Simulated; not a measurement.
# Pt2Sn4, a composed functional: a self-consistent calculation at fixed positions

Program: an electronic-structure code (development build), plane waves with its own PAW datasets. The cell is strained, with displaced atoms. It was generated, and needn't be a real material.

## Input

Lengths are in Å, energies in eV and positions fractional. Keys for the starting density, mixing and convergence are left out.

```yaml
crystal:
  lattice:
    - [-6.597154, 3.260513, 3.262171]
    - [3.322269, 0.033848, 3.275707]
    - [3.334261, 3.310026, 0.021856]
  atoms:
    - { symbol: Pt, position: [0.990592, 0.026526, 0.016448] }
    - { symbol: Pt, position: [0.496338, 0.50045, 0.496563] }
    - { symbol: Sn, position: [0.117377, 0.396543, 0.352894] }
    - { symbol: Sn, position: [0.618255, 0.891517, 0.866649] }
    - { symbol: Sn, position: [0.366764, 0.166422, 0.082427] }
    - { symbol: Sn, position: [0.873336, 0.624472, 0.642644] }
kpoints:
  mp_grid: { grid: [1, 3, 3], shift: [0, 0, 0] }
magnetization:
  spin_polarized: false
scf:
  occupations: { method: fermi_dirac }
hamiltonian:
  pseudopotentials: { kind: paw }
  xc:
    exchange: pbe
    correlation: pbe
    exx: { coeff: 0.485, omega: 0.179 }
basis:
  ecutwfc: 420
```

## Result

The hybrid ran on the mesh above. Its free energy and density were then corrected to a 3×5×5 mesh, by adding the change that a PBE run showed between the two meshes.

- Free energy: -49187.0863 eV per cell, -8197.8477 eV per atom (its zero depends on the PAW datasets)
- Valence electrons: 92
- k-points at the start of the run: 5
- Spin: not polarised

Electrons near each atom are the smooth valence density's integral over a sphere (radii in Å: Pt 1.40, Sn 1.40). The spheres may overlap, only waves up to 11 Å⁻¹ are summed, and the values aren't ionic charges.

| Atom | Electrons |
|---|---|
| Pt 1 | 17.12 |
| Pt 2 | 17.09 |
| Sn 3 | 12.16 |
| Sn 4 | 12.14 |
| Sn 5 | 12.14 |
| Sn 6 | 12.16 |

Long-wave Fourier components of the smooth valence density, as its integral over the cell times exp(-iG·r), in electrons:

| h k l | d, Å | Re | Im |
|---|---|---|---|
| 1 0 0 | 7.572 | 0.39 | 0.30 |
| 1 -1 -1 | 4.011 | -1.57 | 4.08 |
| 0 0 1 | 3.970 | 2.96 | 0.60 |
| 0 1 0 | 3.940 | -2.39 | -3.53 |
| 0 1 1 | 3.831 | 25.4 | -3.25 |
| 1 0 -1 | 3.797 | 26.1 | 2.42 |
| 2 0 0 | 3.786 | 26.6 | 2.17 |
| 1 -1 0 | 3.779 | 25.7 | 3.47 |
| 2 -1 -1 | 3.313 | -12.1 | 0.84 |
| 1 0 1 | 3.289 | -10.7 | -4.31 |
| 1 1 0 | 3.267 | -11.1 | 1.94 |
| 1 1 1 | 3.029 | -1.51 | -3.36 |
| 2 0 -1 | 3.013 | 1.91 | 3.37 |
| 2 -1 0 | 3.008 | -2.29 | 0.47 |

This state isn't known to be the ground state.
